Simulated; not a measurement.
# Y3Ga3Mg3, r2SCAN: a self-consistent calculation at fixed positions

Program: an electronic-structure code (development build), plane waves with its own PAW datasets. The cell is a slab in vacuum. It was generated, and needn't be a real material.

## Input

Lengths are in Å, energies in eV and positions fractional. Keys for the starting density, mixing and convergence are left out.

```yaml
crystal:
  lattice:
    - [8.511961, 0.0, 0.0]
    - [-3.156327, -6.61326, 0.0]
    - [0.0, 0.0, 19.97994819]
  atoms:
    - { symbol: "Y", position: [0.63927, 0.490294, 0.53478912] }
    - { symbol: "Y", position: [0.764294, 0.110239, 0.51506639] }
    - { symbol: "Y", position: [0.049768, 0.578824, 0.44603828] }
    - { symbol: Ga, position: [0.61819, 0.337942, 0.42542653] }
    - { symbol: Ga, position: [0.426961, 0.711972, 0.46789114] }
    - { symbol: Ga, position: [0.996326, 0.046024, 0.42714662] }
    - { symbol: Mg, position: [0.038642, 0.909241, 0.57457347] }
    - { symbol: Mg, position: [0.33125, 0.017938, 0.46874055] }
    - { symbol: Mg, position: [0.172754, 0.342193, 0.52759261] }
kpoints:
  mp_grid: { grid: [3, 3, 1], shift: [0.0, 0.0, 0.0] }
magnetization:
  spin_polarized: false
scf:
  occupations: { method: cold, width: 0.0151 }
  lower_state_search: "off"
hamiltonian:
  pseudopotentials: { kind: paw }
  xc: r2scan
efield:
  axis: 3
  dipole_correction: true
basis:
  ecutwfc: 500
```

## Result

- Free energy: -28722.6913 eV per cell, -3191.4101 eV per atom (its zero depends on the PAW datasets)
- Energy extrapolated to zero smearing: -28722.6913 eV per cell
- Valence electrons: 102
- k-points at the start of the run: 5
- Spin: not polarised

Electrons near each atom are the smooth valence density's integral over a sphere (radii in Å: Y 1.40, Ga 1.40, Mg 1.40). The spheres may overlap, only waves up to 11 Å⁻¹ are summed, and the values aren't ionic charges.

| Atom | Electrons |
|---|---|
| Y 1 | 8.88 |
| Y 2 | 8.80 |
| Y 3 | 8.76 |
| Ga 4 | 12.00 |
| Ga 5 | 11.86 |
| Ga 6 | 11.75 |
| Mg 7 | 8.74 |
| Mg 8 | 8.92 |
| Mg 9 | 8.90 |

Long-wave Fourier components of the smooth valence density, as its integral over the cell times exp(-iG·r), in electrons:

| h k l | d, Å | Re | Im |
|---|---|---|---|
| 0 0 1 | 19.980 | -95.2 | -10.1 |
| 0 0 2 | 9.990 | 77.0 | 17.8 |
| 1 0 0 | 7.682 | 4.78 | -1.60 |
| 1 0 1 | 7.170 | -3.01 | 4.58 |
| 1 0 -1 | 7.170 | -3.72 | -0.48 |
| 0 0 3 | 6.660 | -52.1 | -21.6 |
| 1 -1 0 | 6.615 | 4.89 | -4.76 |
| 0 1 0 | 6.613 | 3.99 | -7.64 |
| 1 -1 1 | 6.280 | -4.79 | 7.28 |
| 1 -1 -1 | 6.280 | -2.76 | -1.00 |
| 0 1 1 | 6.278 | -6.10 | 7.32 |
| 0 1 -1 | 6.278 | -0.45 | 6.58 |
| 1 0 2 | 6.090 | -0.45 | -7.86 |
| 1 0 -2 | 6.090 | -0.35 | 1.45 |

This state isn't known to be the ground state.
